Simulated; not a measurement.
# CrAs, a composed functional: a self-consistent calculation at fixed positions

Program: an electronic-structure code (development build), plane waves with its own PAW datasets. The cell is a known structure type with other elements put in, at an estimated volume. It was generated, and needn't be a real material.

## Input

Lengths are in Å, energies in eV and positions fractional. Keys for the starting density, mixing and convergence are left out.

```yaml
crystal:
  lattice:
    - [0.0, 2.763437, 2.763437]
    - [2.763437, 0.0, 2.763437]
    - [2.763437, 2.763437, 0.0]
  atoms:
    - { symbol: Cr, position: [0.0, 0.0, 0.0], spin: 3.0 }
    - { symbol: As, position: [0.25, 0.25, 0.25] }
kpoints:
  mp_grid: { grid: [3, 3, 3], shift: [0, 0, 0] }
magnetization:
  spin_polarized: true
scf:
  occupations: { method: fermi_dirac }
hamiltonian:
  pseudopotentials: { kind: paw }
  xc: { preset: r2scan0, exx: 0.073 }
basis:
  ecutwfc: 500
```

## Result

The hybrid ran on the mesh above. Its free energy and density were then corrected to a 6×6×6 mesh, by adding the change that an r2SCAN run showed between the two meshes.

- Free energy: -8246.4868 eV per cell, -4123.2434 eV per atom (its zero depends on the PAW datasets)
- Valence electrons: 29
- k-points at the start of the run: 4
- Spin: collinear
- Total spin moment of the cell: about 3.0 μB

Electrons near each atom are the smooth valence density's integral over a sphere (radii in Å: Cr 1.40, As 1.40). The spheres may overlap, only waves up to 11 Å⁻¹ are summed, and the values aren't ionic charges. The spin moments are the program's own, from other spheres that don't overlap.

| Atom | Electrons | Spin moment, μB |
|---|---|---|
| Cr 1 | 13.35 | 3.07 |
| As 2 | 14.41 | -0.31 |

Long-wave Fourier components of the smooth valence density, as the integral over the cell of the density times exp(-iG·r), in electrons:

| h k l | d, Å | Re | Im |
|---|---|---|---|
| 0 0 1 | 3.191 | 9.71 | -10.5 |
| 0 1 0 | 3.191 | 9.71 | -10.5 |
| 1 0 0 | 3.191 | 9.71 | -10.5 |
| 1 1 1 | 3.191 | 9.71 | 10.5 |
| 0 1 1 | 2.763 | -0.66 | 0.00 |
| 1 0 1 | 2.763 | -0.66 | 0.00 |
| 1 1 0 | 2.763 | -0.66 | 0.00 |
| 1 2 1 | 1.954 | 13.5 | 0.00 |
| 2 1 1 | 1.954 | 13.5 | 0.00 |
| 0 1 -1 | 1.954 | 13.5 | 0.00 |
| 1 0 -1 | 1.954 | 13.5 | 0.00 |
| 1 1 2 | 1.954 | 13.5 | 0.00 |
| 1 -1 0 | 1.954 | 13.5 | 0.00 |
| 1 2 2 | 1.666 | 5.31 | -5.74 |

This state isn't known to be the ground state. The atoms' spin moments are those before the correction to the finer mesh.
